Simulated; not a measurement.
# Te6HK2, PBE: a self-consistent calculation at fixed positions

Program: an electronic-structure code (development build), plane waves with its own PAW datasets. The cell is a known structure type with other elements put in, at an estimated volume. It was generated, and needn't be a real material.

## Input

Lengths are in Å, energies in eV and positions fractional. Keys for the starting density, mixing and convergence are left out.

```yaml
crystal:
  lattice:
    - [3.620523, 6.270926, 0.0]
    - [-3.620523, 6.270926, 0.0]
    - [0.0, 0.0, 5.679277]
  atoms:
    - { symbol: Te, position: [0.1617, 0.6766, 0.7724] }
    - { symbol: Te, position: [0.1617, 0.1617, 0.7724] }
    - { symbol: Te, position: [0.6766, 0.1617, 0.7724] }
    - { symbol: Te, position: [0.8383, 0.3234, 0.2276] }
    - { symbol: Te, position: [0.3234, 0.8383, 0.2276] }
    - { symbol: Te, position: [0.8383, 0.8383, 0.2276] }
    - { symbol: H, position: [0.0, 0.0, 0.0] }
    - { symbol: K, position: [0.3333, 0.3334, 0.3007] }
    - { symbol: K, position: [0.6667, 0.6666, 0.6993] }
kpoints:
  mp_grid: { grid: [3, 3, 3], shift: [0.0, 0.0, 0.0] }
magnetization:
  spin_polarized: false
scf:
  occupations: { method: fermi_dirac }
  lower_state_search: "off"
hamiltonian:
  pseudopotentials: { kind: paw }
  xc: pbe
basis:
  ecutwfc: 420
```

## Result

- Free energy: -44970.0968 eV per cell, -4996.6774 eV per atom (its zero depends on the PAW datasets)
- Energy extrapolated to zero smearing: -44969.9574 eV per cell
- Valence electrons: 115
- k-points at the start of the run: 10
- Spin: not polarised

Electrons near each atom are the smooth valence density's integral over a sphere (radii in Å: Te 1.40, H 0.66, K 1.40). The spheres may overlap, only waves up to 11 Å⁻¹ are summed, and the values aren't ionic charges.

| Atom | Electrons |
|---|---|
| Te 1 | 13.93 |
| Te 2 | 13.93 |
| Te 3 | 13.93 |
| Te 4 | 13.93 |
| Te 5 | 13.93 |
| Te 6 | 13.93 |
| H 7 | 0.50 |
| K 8 | 7.87 |
| K 9 | 7.87 |

Long-wave Fourier components of the smooth valence density, as its integral over the cell times exp(-iG·r), in electrons:

| h k l | d, Å | Re | Im |
|---|---|---|---|
| 0 1 0 | 6.271 | 10.1 | 0.00 |
| 1 0 0 | 6.271 | 10.1 | 0.00 |
| 1 1 0 | 6.271 | 10.1 | 0.00 |
| 0 0 1 | 5.679 | 7.55 | 0.00 |
| 0 1 1 | 4.210 | 13.1 | 0.00 |
| 0 1 -1 | 4.210 | -3.63 | 0.00 |
| 1 0 1 | 4.210 | 13.1 | 0.00 |
| 1 0 -1 | 4.210 | -3.63 | 0.00 |
| 1 1 1 | 4.210 | -3.63 | 0.00 |
| 1 1 -1 | 4.210 | 13.1 | 0.00 |
| 1 2 0 | 3.620 | -9.18 | 0.00 |
| 1 -1 0 | 3.620 | -9.18 | 0.00 |
| 2 1 0 | 3.620 | -9.18 | 0.00 |
| 0 2 0 | 3.135 | -33.5 | 0.00 |

This state isn't known to be the ground state.
